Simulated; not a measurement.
# SrO6B2Bi, PBE: a self-consistent calculation at fixed positions

Program: an electronic-structure code (development build), plane waves with its own PAW datasets. The cell is a known structure type with other elements put in, then strained and with its atoms displaced. It was generated, and needn't be a real material.

## Input

Lengths are in Å, energies in eV and positions fractional. Keys for the starting density, mixing and convergence are left out.

```yaml
crystal:
  lattice:
    - [2.458755, 4.393827, 0.028542]
    - [-2.589751, 4.469458, 0.055997]
    - [-2.577143, 1.570239, 5.701221]
  atoms:
    - { symbol: Sr, position: [0.997474, 0.998484, 0.0189] }
    - { symbol: O, position: [0.489415, 0.20065, 0.729514] }
    - { symbol: O, position: [0.323741, 0.734357, 0.7219] }
    - { symbol: O, position: [0.9483, 0.611209, 0.716847] }
    - { symbol: O, position: [0.547794, 0.793232, 0.272244] }
    - { symbol: O, position: [0.664513, 0.271333, 0.286458] }
    - { symbol: O, position: [0.041767, 0.447348, 0.250109] }
    - { symbol: B, position: [0.2479, 0.471874, 0.788208] }
    - { symbol: B, position: [0.753537, 0.511601, 0.225562] }
    - { symbol: Bi, position: [0.525443, 0.956936, 0.514115] }
kpoints:
  mp_grid: { grid: [4, 5, 3], shift: [0.5, 0.5, 0.0] }
magnetization:
  spin_polarized: false
scf:
  occupations: { method: fermi_dirac }
  lower_state_search: "off"
hamiltonian:
  pseudopotentials: { kind: paw }
  xc: pbe
basis:
  ecutwfc: 420
```

## Result

- Free energy: -19659.4744 eV per cell, -1965.9474 eV per atom (its zero depends on the PAW datasets)
- Energy extrapolated to zero smearing: -19659.4429 eV per cell
- Valence electrons: 67
- k-points at the start of the run: 30
- Spin: not polarised

Electrons near each atom are the smooth valence density's integral over a sphere (radii in Å: Sr 1.40, O 0.95, B 1.15, Bi 1.40). The spheres may overlap, only waves up to 11 Å⁻¹ are summed, and the values aren't ionic charges.

| Atom | Electrons |
|---|---|
| Sr 1 | 7.99 |
| O 2 | 5.75 |
| O 3 | 5.84 |
| O 4 | 6.06 |
| O 5 | 5.86 |
| O 6 | 5.84 |
| O 7 | 5.91 |
| B 8 | 4.88 |
| B 9 | 5.15 |
| Bi 10 | 13.30 |

Long-wave Fourier components of the smooth valence density, as its integral over the cell times exp(-iG·r), in electrons:

| h k l | d, Å | Re | Im |
|---|---|---|---|
| 0 0 1 | 5.672 | -8.47 | 0.00 |
| 0 1 1 | 4.318 | -8.68 | -1.59 |
| 1 1 0 | 4.267 | -9.55 | 1.24 |
| 1 0 0 | 4.197 | -9.02 | 3.04 |
| 1 1 1 | 3.960 | 4.75 | 0.61 |
| 0 1 0 | 3.908 | 5.15 | 4.16 |
| 1 0 -1 | 3.859 | 6.01 | -0.52 |
| 0 1 2 | 3.102 | 23.6 | -0.56 |
| 1 1 -1 | 3.040 | 20.9 | 0.67 |
| 1 0 1 | 3.035 | 22.7 | -3.20 |
| 0 0 2 | 2.836 | -15.4 | -3.41 |
| 1 1 2 | 2.724 | 2.38 | -0.23 |
| 0 1 -1 | 2.677 | 1.80 | -3.46 |
| 1 0 -2 | 2.675 | 2.92 | 2.01 |

This state isn't known to be the ground state.
